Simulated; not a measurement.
# C3OSH6, PBE: a self-consistent calculation at fixed positions

Program: an electronic-structure code (development build), plane waves with its own PAW datasets. The system is an isolated atom, molecule or cluster in a periodic box.

## Input

Lengths are in Å, energies in eV and positions fractional. Keys for the starting density, mixing and convergence are left out.

```yaml
crystal:
  lattice:
    - [11.417615, 0.0, 0.0]
    - [0.0, 11.312842, 0.0]
    - [0.0, 0.0, 12.530152]
  atoms:
    - { symbol: C, position: [0.542730213, 0.523492997, 0.597183629] }
    - { symbol: O, position: [0.499489969, 0.608386742, 0.525745498] }
    - { symbol: S, position: [0.620670559, 0.413289231, 0.522579458] }
    - { symbol: C, position: [0.551700091, 0.456943044, 0.400045397] }
    - { symbol: C, position: [0.467034068, 0.552570497, 0.432720805] }
    - { symbol: H, position: [0.472064931, 0.482521164, 0.637379143] }
    - { symbol: H, position: [0.598922665, 0.566338224, 0.654350746] }
    - { symbol: H, position: [0.614641009, 0.491666692, 0.345649254] }
    - { symbol: H, position: [0.506580545, 0.38284257, 0.365323668] }
    - { symbol: H, position: [0.379329441, 0.513411197, 0.44089701] }
    - { symbol: H, position: [0.458914434, 0.61715743, 0.365054875] }
kpoints:
  mp_grid: { grid: [1, 1, 1], shift: [0.0, 0.0, 0.0] }
magnetization:
  spin_polarized: false
scf:
  occupations: { method: fermi_dirac }
  lower_state_search: "off"
hamiltonian:
  pseudopotentials: { kind: paw }
  xc: pbe
basis:
  ecutwfc: 420
```

## Result

- Free energy: -2317.0190 eV per cell, -210.6381 eV per atom (its zero depends on the PAW datasets)
- Energy extrapolated to zero smearing: -2317.0190 eV per cell
- Valence electrons: 30
- k-points at the start of the run: 1
- Spin: not polarised

Electrons near each atom are the smooth valence density's integral over a sphere (radii in Å: C 1.06, O 0.95, S 1.32, H 0.66). The spheres may overlap, only waves up to 11 Å⁻¹ are summed, and the values aren't ionic charges.

| Atom | Electrons |
|---|---|
| C 1 | 4.79 |
| O 2 | 6.02 |
| S 3 | 5.76 |
| C 4 | 4.64 |
| C 5 | 4.91 |
| H 6 | 0.93 |
| H 7 | 0.90 |
| H 8 | 0.91 |
| H 9 | 0.90 |
| H 10 | 0.89 |
| H 11 | 0.85 |

Long-wave Fourier components of the smooth valence density, as its integral over the cell times exp(-iG·r), in electrons:

| h k l | d, Å | Re | Im |
|---|---|---|---|
| 0 0 1 | 12.530 | -25.4 | -0.88 |
| 1 0 0 | 11.418 | -26.1 | 5.56 |
| 0 1 0 | 11.313 | -25.6 | 1.86 |
| 1 0 1 | 8.439 | 21.1 | -3.78 |
| 1 0 -1 | 8.439 | 22.9 | -5.49 |
| 0 1 1 | 8.397 | 20.7 | -0.96 |
| 0 1 -1 | 8.397 | 22.3 | -2.56 |
| 1 1 0 | 8.036 | 24.7 | -7.30 |
| 1 -1 0 | 8.036 | 19.9 | -2.12 |
| 1 1 1 | 6.764 | -19.4 | 5.17 |
| 1 1 -1 | 6.764 | -22.5 | 7.51 |
| 1 -1 1 | 6.764 | -16.6 | 1.09 |
| 1 -1 -1 | 6.764 | -16.3 | 1.70 |
| 0 0 2 | 6.265 | 14.6 | 0.90 |

This state isn't known to be the ground state.
